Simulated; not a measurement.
# Se2KCr, a composed functional: a self-consistent calculation at fixed positions

Program: an electronic-structure code (development build), plane waves with its own PAW datasets. The cell is a known structure type with other elements put in, then strained and with its atoms displaced. It was generated, and needn't be a real material.

## Input

Lengths are in Å, energies in eV and positions fractional. Keys for the starting density, mixing and convergence are left out.

```yaml
crystal:
  lattice:
    - [3.793946, -0.020434, -0.083908]
    - [-1.91467, 3.29917, 0.062839]
    - [-0.151782, -2.145618, 7.482857]
  atoms:
    - { symbol: Se, position: [0.286455, 0.559561, 0.826139] }
    - { symbol: Se, position: [0.693618, 0.399901, 0.184787] }
    - { symbol: K, position: [0.489802, 0.968637, 0.485525] }
    - { symbol: Cr, position: [0.008698, 0.004948, 0.992738], spin: 3.0 }
kpoints:
  mp_grid: { grid: [6, 6, 3], shift: [0, 0, 0] }
magnetization:
  spin_polarized: true
scf:
  occupations: { method: fermi_dirac }
hamiltonian:
  pseudopotentials: { kind: paw }
  xc:
    exchange: hjs_pbesol
    correlation: pbesol
    exx: { coeff: 0.334, omega: 0.236 }
basis:
  ecutwfc: 420
```

## Result

- Free energy: -15775.1630 eV per cell, -3943.7907 eV per atom (its zero depends on the PAW datasets)
- Energy extrapolated to zero smearing: -15775.1630 eV per cell
- Valence electrons: 55
- k-points at the start of the run: 56
- Spin: collinear
- Total spin moment of the cell: about 3.0 μB

Electrons near each atom are the smooth valence density's integral over a sphere (radii in Å: Se 1.40, K 1.40, Cr 1.40). The spheres may overlap, only waves up to 11 Å⁻¹ are summed, and the values aren't ionic charges. The spin moments are the program's own, from other spheres that don't overlap.

| Atom | Electrons | Spin moment, μB |
|---|---|---|
| Se 1 | 15.19 | -0.13 |
| Se 2 | 15.16 | -0.12 |
| K 3 | 7.88 | -0.01 |
| Cr 4 | 13.15 | 3.03 |

Long-wave Fourier components of the smooth valence density, as its integral over the cell times exp(-iG·r), in electrons:

| h k l | d, Å | Re | Im |
|---|---|---|---|
| 0 0 1 | 7.491 | 17.9 | -0.59 |
| 0 0 2 | 3.745 | 0.60 | 3.10 |
| 1 -1 0 | 3.285 | -0.40 | 0.80 |
| 0 1 -1 | 3.248 | 5.68 | -1.10 |
| 1 0 0 | 3.221 | -2.22 | -1.28 |
| 0 1 0 | 3.167 | -4.90 | -1.79 |
| 1 0 -1 | 3.167 | -7.43 | -3.29 |
| 1 -1 1 | 3.128 | -6.97 | 2.16 |
| 1 -1 -1 | 2.902 | 30.9 | -2.23 |
| 0 1 -2 | 2.823 | 32.7 | 2.75 |
| 1 0 1 | 2.788 | 28.9 | 1.08 |
| 1 0 -2 | 2.685 | -7.17 | -2.24 |
| 0 1 1 | 2.670 | -11.9 | -2.68 |
| 1 -1 2 | 2.605 | -8.20 | 2.02 |

This state isn't known to be the ground state.
